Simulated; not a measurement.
# Ge4Rh4Lu4, a composed functional: a self-consistent calculation at fixed positions

Program: an electronic-structure code (development build), plane waves with its own PAW datasets. The cell is disordered. It was generated, and needn't be a real material.

## Input

Lengths are in Å, energies in eV and positions fractional. Keys for the starting density, mixing and convergence are left out.

```yaml
crystal:
  lattice:
    - [5.706107, 0.323329, 0.586738]
    - [0.755244, 6.772787, -0.283449]
    - [0.776175, -0.044017, 6.186296]
  atoms:
    - { symbol: Ge, position: [0.627049, 0.170201, 0.687612] }
    - { symbol: Ge, position: [0.583811, 0.305804, 0.047268] }
    - { symbol: Ge, position: [0.277443, 0.746723, 0.595273] }
    - { symbol: Ge, position: [0.469514, 0.423151, 0.463347] }
    - { symbol: Rh, position: [0.001216, 0.362725, 0.020034] }
    - { symbol: Rh, position: [0.235374, 0.13127, 0.617825] }
    - { symbol: Rh, position: [0.427305, 0.911143, 0.881016] }
    - { symbol: Rh, position: [0.091504, 0.073928, 0.264361] }
    - { symbol: Lu, position: [0.707121, 0.848564, 0.394359] }
    - { symbol: Lu, position: [0.87995, 0.47268, 0.616528] }
    - { symbol: Lu, position: [0.245036, 0.642767, 0.183557] }
    - { symbol: Lu, position: [0.90517, 0.938296, 0.912662] }
kpoints:
  mp_grid: { grid: [3, 3, 3], shift: [0.5, 0.5, 0.0] }
magnetization:
  spin_polarized: false
scf:
  occupations: { method: fermi_dirac }
  lower_state_search: "off"
hamiltonian:
  pseudopotentials: { kind: paw }
  xc: { exchange: rpbe, correlation: lda }
basis:
  ecutwfc: 420
```

## Result

- Free energy: -102498.4318 eV per cell, -8541.5360 eV per atom (its zero depends on the PAW datasets)
- Energy extrapolated to zero smearing: -102498.2726 eV per cell
- Valence electrons: 224
- k-points at the start of the run: 14
- Spin: not polarised

Electrons near each atom are the smooth valence density's integral over a sphere (radii in Å: Ge 1.40, Rh 1.40, Lu 1.40). The spheres may overlap, only waves up to 11 Å⁻¹ are summed, and the values aren't ionic charges.

| Atom | Electrons |
|---|---|
| Ge 1 | 13.54 |
| Ge 2 | 13.18 |
| Ge 3 | 13.43 |
| Ge 4 | 13.25 |
| Rh 5 | 16.26 |
| Rh 6 | 16.53 |
| Rh 7 | 16.45 |
| Rh 8 | 16.26 |
| Lu 9 | 23.03 |
| Lu 10 | 22.99 |
| Lu 11 | 23.10 |
| Lu 12 | 23.12 |

Long-wave Fourier components of the smooth valence density, as the integral over the cell of the density times exp(-iG·r), in electrons:

| h k l | d, Å | Re | Im |
|---|---|---|---|
| 0 1 0 | 6.713 | 15.1 | 2.93 |
| 0 0 1 | 6.059 | -7.91 | 8.07 |
| 1 0 0 | 5.513 | 10.8 | -2.30 |
| 1 1 0 | 4.678 | 9.95 | 0.93 |
| 0 1 -1 | 4.672 | -3.59 | -18.0 |
| 1 0 1 | 4.654 | 0.65 | -6.59 |
| 0 1 1 | 4.342 | 28.6 | 6.99 |
| 1 1 1 | 3.998 | 34.9 | -2.72 |
| 1 -1 0 | 3.938 | -11.6 | 7.27 |
| 1 0 -1 | 3.673 | 30.7 | -2.60 |
| 1 -1 1 | 3.673 | 13.7 | -12.3 |
| 1 1 -1 | 3.465 | 6.01 | 27.3 |
| 0 2 0 | 3.356 | 11.9 | 25.6 |
| 1 2 0 | 3.118 | -21.8 | 8.43 |

This state isn't known to be the ground state.
